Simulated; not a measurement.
# Ti2C2, PBE with spin-orbit coupling: a self-consistent calculation at fixed positions

Program: an electronic-structure code (development build), plane waves with its own PAW datasets. The cell is strained, with displaced atoms. It was generated, and needn't be a real material.

## Input

Lengths are in Å, energies in eV and positions fractional. Keys for the starting density, mixing and convergence are left out.

```yaml
crystal:
  lattice:
    - [-1.975097, 0.125081, 2.107008]
    - [2.196616, -0.011595, 2.328527]
    - [-0.136676, 4.356312, 0.113486]
  atoms:
    - { symbol: Ti, position: [0.04164, 0.990657, 0.976222], spin: 1, spin_axis: [-0.03135, 0.99917, 0.02603] }
    - { symbol: Ti, position: [0.428877, 0.50862, 0.503224], spin: 1, spin_axis: [-0.03135, 0.99917, 0.02603] }
    - { symbol: C, position: [0.9994, 0.969318, 0.506168] }
    - { symbol: C, position: [0.450941, 0.523277, 0.98233] }
kpoints:
  mp_grid: { grid: [6, 6, 4], shift: [0.0, 0.5, 0.5] }
magnetization:
  noncollinear: true
  spin_orbit: true
scf:
  occupations: { method: methfessel_paxton, width: 0.0622 }
hamiltonian:
  pseudopotentials: { kind: paw_fr }
  xc: pbe
basis:
  ecutwfc: 420
```

## Result

- Free energy: -5503.1852 eV per cell, -1375.7963 eV per atom (its zero depends on the PAW datasets)
- Energy extrapolated to zero smearing: -5503.1851 eV per cell
- Valence electrons: 32
- k-points at the start of the run: 144
- Spin: spinor wavefunctions, with every site's spin moment under 0.01 μB

Electrons near each atom are the smooth valence density's integral over a sphere (radii in Å: Ti 1.40, C 1.06). The spheres may overlap, only waves up to 11 Å⁻¹ are summed, and the values aren't ionic charges.

| Atom | Electrons |
|---|---|
| Ti 1 | 11.79 |
| Ti 2 | 11.74 |
| C 3 | 3.99 |
| C 4 | 4.01 |

Long-wave Fourier components of the smooth valence density, as its integral over the cell times exp(-iG·r), in electrons:

| h k l | d, Å | Re | Im |
|---|---|---|---|
| 0 0 1 | 4.344 | -0.11 | 2.06 |
| 0 1 0 | 3.195 | -0.02 | 1.79 |
| 1 0 0 | 2.875 | 0.58 | -5.68 |
| 0 1 -1 | 2.588 | 8.88 | -0.75 |
| 0 1 1 | 2.560 | 8.58 | 0.60 |
| 1 0 1 | 2.496 | 8.14 | 1.16 |
| 1 0 -1 | 2.310 | 6.99 | -0.13 |
| 1 1 0 | 2.206 | 13.5 | 1.55 |
| 0 0 2 | 2.172 | 13.4 | 1.56 |
| 1 -1 0 | 2.074 | 11.6 | 1.16 |
| 1 1 1 | 2.014 | 0.29 | -1.83 |
| 1 1 -1 | 1.923 | 0.14 | -3.62 |
| 1 -1 1 | 1.923 | 0.28 | -1.87 |
| 1 -1 -1 | 1.824 | 0.06 | -3.39 |

This state isn't known to be the ground state.
